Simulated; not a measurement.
# Co4Rh4As4, PBE: a self-consistent calculation at fixed positions

Program: an electronic-structure code (development build), plane waves with its own PAW datasets. The cell matches entry 1008977 of the Crystallography Open Database, at 1.003 times its volume per atom.

## Input

Lengths are in Å, energies in eV and positions fractional. Keys for the starting density, mixing and convergence are left out.

```yaml
crystal:
  lattice:
    - [5.923845, 0.0, 0.0]
    - [0.0, 3.7497, 0.0]
    - [0.0, 0.0, 7.035942]
  atoms:
    - { symbol: Co, position: [0.86, 0.25, 0.06] }
    - { symbol: Co, position: [0.64, 0.75, 0.56] }
    - { symbol: Co, position: [0.36, 0.25, 0.44] }
    - { symbol: Co, position: [0.14, 0.75, 0.94] }
    - { symbol: Rh, position: [0.97, 0.25, 0.677] }
    - { symbol: Rh, position: [0.53, 0.75, 0.177] }
    - { symbol: Rh, position: [0.47, 0.25, 0.823] }
    - { symbol: Rh, position: [0.03, 0.75, 0.323] }
    - { symbol: As, position: [0.247, 0.25, 0.121] }
    - { symbol: As, position: [0.253, 0.75, 0.621] }
    - { symbol: As, position: [0.747, 0.25, 0.379] }
    - { symbol: As, position: [0.753, 0.75, 0.879] }
kpoints:
  mp_grid: { grid: [3, 5, 3], shift: [0.0, 0.5, 0.0] }
magnetization:
  spin_polarized: false
scf:
  occupations: { method: fermi_dirac }
  lower_state_search: "off"
hamiltonian:
  pseudopotentials: { kind: paw }
  xc: pbe
basis:
  ecutwfc: 420
```

## Result

- Free energy: -65544.2557 eV per cell, -5462.0213 eV per atom (its zero depends on the PAW datasets)
- Energy extrapolated to zero smearing: -65544.0817 eV per cell
- Valence electrons: 196
- k-points at the start of the run: 12
- Spin: not polarised

Electrons near each atom are the smooth valence density's integral over a sphere (radii in Å: Co 1.39, Rh 1.40, As 1.40). The spheres may overlap, only waves up to 11 Å⁻¹ are summed, and the values aren't ionic charges.

| Atom | Electrons |
|---|---|
| Co 1 | 17.17 |
| Co 2 | 17.17 |
| Co 3 | 17.17 |
| Co 4 | 17.17 |
| Rh 5 | 16.35 |
| Rh 6 | 16.35 |
| Rh 7 | 16.35 |
| Rh 8 | 16.35 |
| As 9 | 14.65 |
| As 10 | 14.65 |
| As 11 | 14.65 |
| As 12 | 14.65 |

Long-wave Fourier components of the smooth valence density, as its integral over the cell times exp(-iG·r), in electrons:

| h k l | d, Å | Re | Im |
|---|---|---|---|
| 1 0 1 | 4.532 | 11.8 | 0.00 |
| 1 0 -1 | 4.532 | 11.8 | 0.00 |
| 0 0 2 | 3.518 | 12.6 | 0.00 |
| 0 1 1 | 3.309 | -7.36 | 0.00 |
| 0 1 -1 | 3.309 | 7.36 | 0.00 |
| 1 0 2 | 3.025 | -6.97 | 0.00 |
| 1 0 -2 | 3.025 | 6.97 | 0.00 |
| 2 0 0 | 2.962 | -9.52 | 0.00 |
| 1 1 1 | 2.889 | 3.73 | 0.00 |
| 1 1 -1 | 2.889 | 3.73 | 0.00 |
| 1 -1 1 | 2.889 | -3.73 | 0.00 |
| 1 -1 -1 | 2.889 | -3.73 | 0.00 |
| 2 0 1 | 2.730 | 3.39 | 0.00 |
| 2 0 -1 | 2.730 | -3.39 | 0.00 |

This state isn't known to be the ground state.
